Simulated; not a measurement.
# O2Ho2S, PBE: a self-consistent calculation at fixed positions

Program: an electronic-structure code (development build), plane waves with its own PAW datasets. The cell is a known structure type with other elements put in, at an estimated volume. It was generated, and needn't be a real material.

## Input

Lengths are in Å, energies in eV and positions fractional. Keys for the starting density, mixing and convergence are left out.

```yaml
crystal:
  lattice:
    - [3.83572336, 0.0, 0.0]
    - [-1.91786168, 3.32183618, 0.0]
    - [0.0, 0.0, 6.57349542]
  atoms:
    - { symbol: O, position: [0.6667, 0.3333, 0.6287] }
    - { symbol: O, position: [0.3333, 0.6667, 0.3713] }
    - { symbol: Ho, position: [0.66667, 0.33333, 0.27929], spin: 4, spin_axis: [0.0, 0.0, 1.0] }
    - { symbol: Ho, position: [0.33333, 0.66667, 0.72071], spin: -4, spin_axis: [0.0, 0.0, 1.0] }
    - { symbol: S, position: [0.0, 0.0, 0.0] }
kpoints:
  mp_grid: { grid: [5, 5, 3], shift: [0.0, 0.0, 0.0] }
magnetization:
  noncollinear: true
  spin_orbit: false
scf:
  occupations: { method: fermi_dirac, width: 0.0208 }
hamiltonian:
  pseudopotentials: { kind: paw }
  xc: pbe
basis:
  ecutwfc: 420
```

## Result

- Free energy: -24685.4863 eV per cell, -4937.0973 eV per atom (its zero depends on the PAW datasets)
- Energy extrapolated to zero smearing: -24685.4863 eV per cell
- Valence electrons: 60
- k-points at the start of the run: 75 (the crystal's symmetry wasn't imposed)
- Spin: spinor wavefunctions
- Total spin moment of the cell: about (0.0, 0.0, 0.0) μB

Electrons near each atom are the smooth valence density's integral over a sphere (radii in Å: O 0.95, Ho 1.40, S 1.32). The spheres may overlap, only waves up to 11 Å⁻¹ are summed, and the values aren't ionic charges. The spin moments are the program's own, under a smooth weight round each atom that overlaps its neighbours', so an atom can show some of a neighbour's spin and they needn't add up to the total.

| Atom | Electrons | Spin moment (x, y, z), μB |
|---|---|---|
| O 1 | 5.70 | 0.00, 0.00, -0.07 |
| O 2 | 5.70 | 0.00, 0.00, 0.07 |
| Ho 3 | 18.88 | 0.00, 0.00, 3.77 |
| Ho 4 | 18.88 | 0.00, 0.00, -3.77 |
| S 5 | 5.43 | 0.00, 0.00, 0.00 |

Long-wave Fourier components of the smooth valence density, as its integral over the cell times exp(-iG·r), in electrons:

| h k l | d, Å | Re | Im |
|---|---|---|---|
| 0 0 1 | 6.574 | -9.56 | 0.00 |
| 0 1 0 | 3.322 | -16.1 | 0.00 |
| 1 0 0 | 3.322 | -16.1 | 0.00 |
| 1 -1 0 | 3.322 | -16.1 | 0.00 |
| 0 0 2 | 3.287 | -23.9 | 0.00 |
| 0 1 1 | 2.965 | -8.78 | 0.00 |
| 0 1 -1 | 2.965 | 25.3 | 0.00 |
| 1 0 1 | 2.965 | 25.3 | 0.00 |
| 1 0 -1 | 2.965 | -8.78 | 0.00 |
| 1 -1 1 | 2.965 | -8.78 | 0.00 |
| 1 -1 -1 | 2.965 | 25.3 | 0.00 |
| 0 1 2 | 2.336 | 12.4 | 0.00 |
| 0 1 -2 | 2.336 | 11.4 | 0.00 |
| 1 0 2 | 2.336 | 11.4 | 0.00 |

This state isn't known to be the ground state. An open f shell has many self-consistent states, and a run often ends in a higher one.
